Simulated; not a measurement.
# Au2TmIn, a composed functional: a self-consistent calculation at fixed positions

Program: an electronic-structure code (development build), plane waves with its own PAW datasets. The cell matches entry 1510433 of the Crystallography Open Database, at 0.998 times its volume per atom.

## Input

Lengths are in Å, energies in eV and positions fractional. Keys for the starting density, mixing and convergence are left out.

```yaml
crystal:
  lattice:
    - [0.0, 3.425816, 3.425816]
    - [3.425816, 0.0, 3.425816]
    - [3.425816, 3.425816, 0.0]
  atoms:
    - { symbol: Au, position: [0.25, 0.25, 0.25] }
    - { symbol: Au, position: [0.75, 0.75, 0.75] }
    - { symbol: Tm, position: [0.5, 0.5, 0.5] }
    - { symbol: In, position: [0.0, 0.0, 0.0] }
kpoints:
  mp_grid: { grid: [5, 5, 5], shift: [0.0, 0.0, 0.0] }
magnetization:
  spin_polarized: false
scf:
  occupations: { method: fermi_dirac }
  lower_state_search: "off"
hamiltonian:
  pseudopotentials: { kind: paw }
  xc:
    exchange: { pbe: { weight: 1.0, kappa: 0.512, mu: 0.2504 } }
    correlation: pbe
basis:
  ecutwfc: 420
```

## Result

- Free energy: -44908.5504 eV per cell, -11227.1376 eV per atom (its zero depends on the PAW datasets)
- Energy extrapolated to zero smearing: -44908.3474 eV per cell
- Valence electrons: 74
- k-points at the start of the run: 10
- Spin: not polarised

Electrons near each atom are the smooth valence density's integral over a sphere (radii in Å: Au 1.40, Tm 1.40, In 1.40). The spheres may overlap, only waves up to 11 Å⁻¹ are summed, and the values aren't ionic charges.

| Atom | Electrons |
|---|---|
| Au 1 | 17.87 |
| Au 2 | 17.87 |
| Tm 3 | 20.97 |
| In 4 | 11.48 |

Long-wave Fourier components of the smooth valence density, as its integral over the cell times exp(-iG·r), in electrons:

| h k l | d, Å | Re | Im |
|---|---|---|---|
| 0 0 1 | 3.956 | -8.81 | 0.00 |
| 0 1 0 | 3.956 | -8.81 | 0.00 |
| 1 0 0 | 3.956 | -8.81 | 0.00 |
| 1 1 1 | 3.956 | -8.81 | 0.00 |
| 0 1 1 | 3.426 | -0.73 | 0.00 |
| 1 0 1 | 3.426 | -0.73 | 0.00 |
| 1 1 0 | 3.426 | -0.73 | 0.00 |
| 0 1 -1 | 2.422 | 38.4 | 0.00 |
| 1 0 -1 | 2.422 | 38.4 | 0.00 |
| 1 1 2 | 2.422 | 38.4 | 0.00 |
| 1 2 1 | 2.422 | 38.4 | 0.00 |
| 1 -1 0 | 2.422 | 38.4 | 0.00 |
| 2 1 1 | 2.422 | 38.4 | 0.00 |
| 0 1 2 | 2.066 | -7.04 | 0.00 |

This state isn't known to be the ground state.
